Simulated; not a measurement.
# O4Ni2Na2, r2SCAN +U: a self-consistent calculation at fixed positions

Program: an electronic-structure code (development build), plane waves with its own PAW datasets. The cell matches entry 4124638 of the Crystallography Open Database, at 1.002 times its volume per atom.

## Input

Lengths are in Å, energies in eV and positions fractional. Keys for the starting density, mixing and convergence are left out.

```yaml
crystal:
  lattice:
    - [5.33362319, 0.0, 0.0]
    - [0.0, 2.86194415, 0.0]
    - [1.95899076, 0.0, -5.23955929]
  atoms:
    - { symbol: O, position: [0.278, 0.0, 0.205] }
    - { symbol: O, position: [0.778, 0.5, 0.205] }
    - { symbol: O, position: [0.222, 0.5, 0.795] }
    - { symbol: O, position: [0.722, 0.0, 0.795] }
    - { symbol: Ni, position: [0.0, 0.0, 0.0] }
    - { symbol: Ni, position: [0.5, 0.5, 0.0] }
    - { symbol: Na, position: [0.0, 0.5, 0.5] }
    - { symbol: Na, position: [0.5, 0.0, 0.5] }
kpoints:
  mp_grid: { grid: [4, 6, 4], shift: [0.5, 0.0, 0.5] }
magnetization:
  spin_polarized: true
scf:
  occupations: { method: fermi_dirac }
hamiltonian:
  pseudopotentials: { kind: paw }
  xc: r2scan
  hubbard:
    projectors: all-electron-ortho-atomic
    sites: [{ species: Ni, l: d, u_eff: 6.62 }]
basis:
  ecutwfc: 500
```

## Result

- Free energy: -16938.9158 eV per cell, -2117.3645 eV per atom (its zero depends on the PAW datasets)
- Energy extrapolated to zero smearing: -16938.8892 eV per cell
- Valence electrons: 78
- k-points at the start of the run: 32
- Spin: collinear
- Total spin moment of the cell: about 2.0 μB

Electrons near each atom are the smooth valence density's integral over a sphere (radii in Å: O 0.95, Ni 1.38, Na 1.40). The spheres may overlap, only waves up to 11 Å⁻¹ are summed, and the values aren't ionic charges. The spin moments are the program's own, from other spheres that don't overlap.

| Atom | Electrons | Spin moment, μB |
|---|---|---|
| O 1 | 5.69 | -0.25 |
| O 2 | 5.69 | -0.25 |
| O 3 | 5.69 | -0.25 |
| O 4 | 5.69 | -0.25 |
| Ni 5 | 17.98 | 1.47 |
| Ni 6 | 17.98 | 1.47 |
| Na 7 | 8.63 | 0.00 |
| Na 8 | 8.63 | 0.00 |

Long-wave Fourier components of the smooth valence density, as its integral over the cell times exp(-iG·r), in electrons:

| h k l | d, Å | Re | Im |
|---|---|---|---|
| 0 0 1 | 5.240 | 22.4 | 0.00 |
| 2 0 1 | 2.643 | 13.7 | 0.00 |
| 0 0 2 | 2.620 | 23.7 | 0.00 |
| 2 0 0 | 2.498 | 21.9 | 0.00 |
| 1 1 0 | 2.483 | 9.30 | 0.00 |
| 1 -1 0 | 2.483 | 9.30 | 0.00 |
| 1 1 1 | 2.413 | 20.9 | 0.00 |
| 1 -1 1 | 2.413 | 20.9 | 0.00 |
| 2 0 2 | 2.242 | 47.8 | 0.00 |
| 1 1 -1 | 2.107 | 44.5 | 0.00 |
| 1 -1 -1 | 2.107 | 44.5 | 0.00 |
| 2 0 -1 | 1.999 | 3.10 | 0.00 |
| 1 1 2 | 1.983 | 5.72 | 0.00 |
| 1 -1 2 | 1.983 | 5.72 | 0.00 |

This state isn't known to be the ground state.
